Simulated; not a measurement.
# Fe3Te3As3, PBE: a self-consistent calculation at fixed positions

Program: an electronic-structure code (development build), plane waves with its own PAW datasets. The cell is a known structure type with other elements put in, then strained and with its atoms displaced. It was generated, and needn't be a real material.

## Input

Lengths are in Å, energies in eV and positions fractional. Keys for the starting density, mixing and convergence are left out.

```yaml
crystal:
  lattice:
    - [7.252503, 0.002736, -0.040643]
    - [-3.623883, 6.246057, 0.040629]
    - [-0.022543, 0.013007, 3.975739]
  atoms:
    - { symbol: Fe, position: [0.633444, 0.022211, 0.47627] }
    - { symbol: Fe, position: [0.336502, 0.411826, 0.433249] }
    - { symbol: Fe, position: [0.927505, 0.585559, 0.538458] }
    - { symbol: Te, position: [0.272854, 0.029509, 0.048884] }
    - { symbol: Te, position: [0.780489, 0.717015, 0.984829] }
    - { symbol: Te, position: [0.02809, 0.256018, 0.963003] }
    - { symbol: As, position: [0.962809, 0.014675, 0.514855] }
    - { symbol: As, position: [0.338869, 0.620457, 0.998464] }
    - { symbol: As, position: [0.623365, 0.328636, 0.016978] }
kpoints:
  mp_grid: { grid: [3, 3, 5], shift: [0.5, 0.5, 0.5] }
magnetization:
  spin_polarized: false
scf:
  occupations: { method: cold, width: 0.2771 }
  lower_state_search: "off"
hamiltonian:
  pseudopotentials: { kind: paw }
  xc: pbe
basis:
  ecutwfc: 420
```

## Result

- Free energy: -48937.3448 eV per cell, -5437.4828 eV per atom (its zero depends on the PAW datasets)
- Energy extrapolated to zero smearing: -48937.3765 eV per cell
- Valence electrons: 141
- k-points at the start of the run: 23
- Spin: not polarised

Electrons near each atom are the smooth valence density's integral over a sphere (radii in Å: Fe 1.40, Te 1.40, As 1.40). The spheres may overlap, only waves up to 11 Å⁻¹ are summed, and the values aren't ionic charges.

| Atom | Electrons |
|---|---|
| Fe 1 | 15.19 |
| Fe 2 | 15.59 |
| Fe 3 | 15.30 |
| Te 4 | 14.19 |
| Te 5 | 14.30 |
| Te 6 | 14.37 |
| As 7 | 14.47 |
| As 8 | 14.14 |
| As 9 | 14.23 |

Long-wave Fourier components of the smooth valence density, as its integral over the cell times exp(-iG·r), in electrons:

| h k l | d, Å | Re | Im |
|---|---|---|---|
| 1 0 0 | 6.274 | 6.37 | 3.39 |
| 1 -1 0 | 6.270 | 15.4 | 2.93 |
| 0 1 0 | 6.247 | -3.11 | -8.89 |
| 0 0 1 | 3.975 | 7.54 | -3.95 |
| 2 -1 0 | 3.626 | 26.4 | -9.82 |
| 1 1 0 | 3.613 | -3.62 | 10.8 |
| 1 -2 0 | 3.610 | -6.90 | 2.33 |
| 1 -1 -1 | 3.377 | 2.32 | -7.63 |
| 1 0 -1 | 3.368 | -3.06 | -21.3 |
| 0 1 1 | 3.364 | -13.3 | -3.26 |
| 1 0 1 | 3.348 | -17.4 | 0.96 |
| 0 1 -1 | 3.344 | -4.16 | 0.60 |
| 1 -1 1 | 3.338 | 1.01 | -12.2 |
| 2 0 0 | 3.137 | -4.13 | 14.8 |

This state isn't known to be the ground state.
